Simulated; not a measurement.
# Rh3In3Tm3, r2SCAN: a self-consistent calculation at fixed positions

Program: an electronic-structure code (development build), plane waves with its own PAW datasets. The cell is strained, with displaced atoms. It was generated, and needn't be a real material.

## Input

Lengths are in Å, energies in eV and positions fractional. Keys for the starting density, mixing and convergence are left out.

```yaml
crystal:
  lattice:
    - [3.82394, 6.446528, 0.118206]
    - [-3.76046, 6.409878, 0.207286]
    - [-0.045361, 0.095693, 3.734238]
  atoms:
    - { symbol: Rh, position: [0.001147, 0.995308, 0.504874] }
    - { symbol: In, position: [0.74546, 0.256387, 0.999105] }
    - { symbol: In, position: [0.251842, 0.006859, 0.9959] }
    - { symbol: In, position: [0.995477, 0.742781, 0.009437] }
    - { symbol: Tm, position: [0.397896, 0.600485, 0.487927] }
    - { symbol: Tm, position: [0.583192, 0.007609, 0.514893] }
    - { symbol: Tm, position: [0.999285, 0.412814, 0.501672] }
    - { symbol: Rh, position: [0.333746, 0.33177, 0.005018] }
    - { symbol: Rh, position: [0.656858, 0.683092, 0.982802] }
kpoints:
  mp_grid: { grid: [3, 3, 5], shift: [0.0, 0.0, 0.0] }
magnetization:
  spin_polarized: false
scf:
  occupations: { method: fermi_dirac, width: 0.1009 }
  lower_state_search: standard
hamiltonian:
  pseudopotentials: { kind: paw }
  xc: r2scan
basis:
  ecutwfc: 500
```

## Result

- Free energy: -74853.5548 eV per cell, -8317.0616 eV per atom (its zero depends on the PAW datasets)
- Energy extrapolated to zero smearing: -74853.0723 eV per cell
- Valence electrons: 159
- k-points at the start of the run: 23
- Spin: not polarised

Electrons near each atom are the smooth valence density's integral over a sphere (radii in Å: Rh 1.40, In 1.40, Tm 1.40). The spheres may overlap, only waves up to 11 Å⁻¹ are summed, and the values aren't ionic charges.

| Atom | Electrons |
|---|---|
| Rh 1 | 16.50 |
| In 2 | 11.64 |
| In 3 | 11.71 |
| In 4 | 11.70 |
| Tm 5 | 20.91 |
| Tm 6 | 20.96 |
| Tm 7 | 20.92 |
| Rh 8 | 16.33 |
| Rh 9 | 16.34 |

Long-wave Fourier components of the smooth valence density, as its integral over the cell times exp(-iG·r), in electrons:

| h k l | d, Å | Re | Im |
|---|---|---|---|
| 1 0 0 | 6.560 | -3.85 | -2.25 |
| 0 1 0 | 6.499 | -1.88 | 1.06 |
| 1 1 0 | 6.422 | -5.20 | 1.00 |
| 1 -1 0 | 3.791 | 3.32 | 17.0 |
| 2 1 0 | 3.745 | 6.96 | -16.7 |
| 0 0 1 | 3.730 | -13.4 | 1.60 |
| 1 2 0 | 3.711 | 6.72 | 16.2 |
| 0 1 1 | 3.302 | -3.60 | 2.06 |
| 1 1 1 | 3.299 | -3.76 | -3.28 |
| 2 0 0 | 3.280 | 22.7 | 1.10 |
| 0 2 0 | 3.249 | 18.7 | -1.45 |
| 1 0 1 | 3.249 | -7.64 | 0.67 |
| 1 0 -1 | 3.235 | -2.25 | 2.26 |
| 2 2 0 | 3.211 | 23.6 | 0.45 |

This state isn't known to be the ground state.
